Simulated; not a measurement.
# Se2CrCu, r2SCANh: a self-consistent calculation at fixed positions

Program: an electronic-structure code (development build), plane waves with its own PAW datasets. The cell is strained, with displaced atoms. It was generated, and needn't be a real material.

## Input

Lengths are in Å, energies in eV and positions fractional. Keys for the starting density, mixing and convergence are left out.

```yaml
crystal:
  lattice:
    - [3.735174, 0.065942, 0.02573]
    - [-1.810479, 3.069426, -0.051084]
    - [-1.803357, 0.923648, 6.433631]
  atoms:
    - { symbol: Se, position: [0.211897, 0.630193, 0.788651] }
    - { symbol: Cr, position: [0.961113, 0.021652, 0.015875], spin: 3.0 }
    - { symbol: Cu, position: [0.147164, 0.850492, 0.457252], spin: 1.0 }
    - { symbol: Se, position: [0.696988, 0.268274, 0.209932] }
kpoints:
  mp_grid: { grid: [3, 4, 2], shift: [0, 0, 0] }
magnetization:
  spin_polarized: true
scf:
  occupations: { method: fermi_dirac, width: 0.1003 }
hamiltonian:
  pseudopotentials: { kind: paw }
  xc: r2scanh
basis:
  ecutwfc: 500
```

## Result

The hybrid ran on the mesh above. Its free energy and density were then corrected to a 6×6×3 mesh, by adding the change that an r2SCAN run showed between the two meshes.

- Free energy: -20969.5881 eV per cell, -5242.3970 eV per atom (its zero depends on the PAW datasets)
- Valence electrons: 65
- k-points at the start of the run: 14
- Spin: collinear
- Total spin moment of the cell: about 3.0 μB

Electrons near each atom are the smooth valence density's integral over a sphere (radii in Å: Se 1.40, Cr 1.40, Cu 1.40). The spheres may overlap, only waves up to 11 Å⁻¹ are summed, and the values aren't ionic charges. The spin moments are the program's own, from other spheres that don't overlap.

| Atom | Electrons | Spin moment, μB |
|---|---|---|
| Se 1 | 15.36 | -0.08 |
| Cr 2 | 13.45 | 2.75 |
| Cu 3 | 18.55 | -0.02 |
| Se 4 | 15.33 | -0.06 |

Long-wave Fourier components of the smooth valence density, as its integral over the cell times exp(-iG·r), in electrons:

| h k l | d, Å | Re | Im |
|---|---|---|---|
| 0 0 1 | 6.457 | 2.51 | -5.87 |
| 0 0 2 | 3.229 | 2.42 | 5.57 |
| 1 0 0 | 3.206 | 17.5 | -9.90 |
| 1 -1 -1 | 3.095 | 21.5 | 16.7 |
| 1 0 -1 | 3.082 | -17.4 | 10.9 |
| 0 1 0 | 3.073 | 9.25 | 7.70 |
| 1 -1 0 | 3.016 | -15.0 | -9.87 |
| 0 1 1 | 2.932 | -16.2 | -22.4 |
| 1 0 1 | 2.699 | 16.2 | 15.3 |
| 0 1 -1 | 2.641 | 12.5 | -4.10 |
| 1 -1 -2 | 2.610 | 16.7 | -5.33 |
| 1 0 -2 | 2.491 | 0.86 | -12.0 |
| 1 -1 1 | 2.473 | -4.45 | 15.9 |
| 0 1 2 | 2.392 | 7.60 | 9.91 |

This state isn't known to be the ground state.
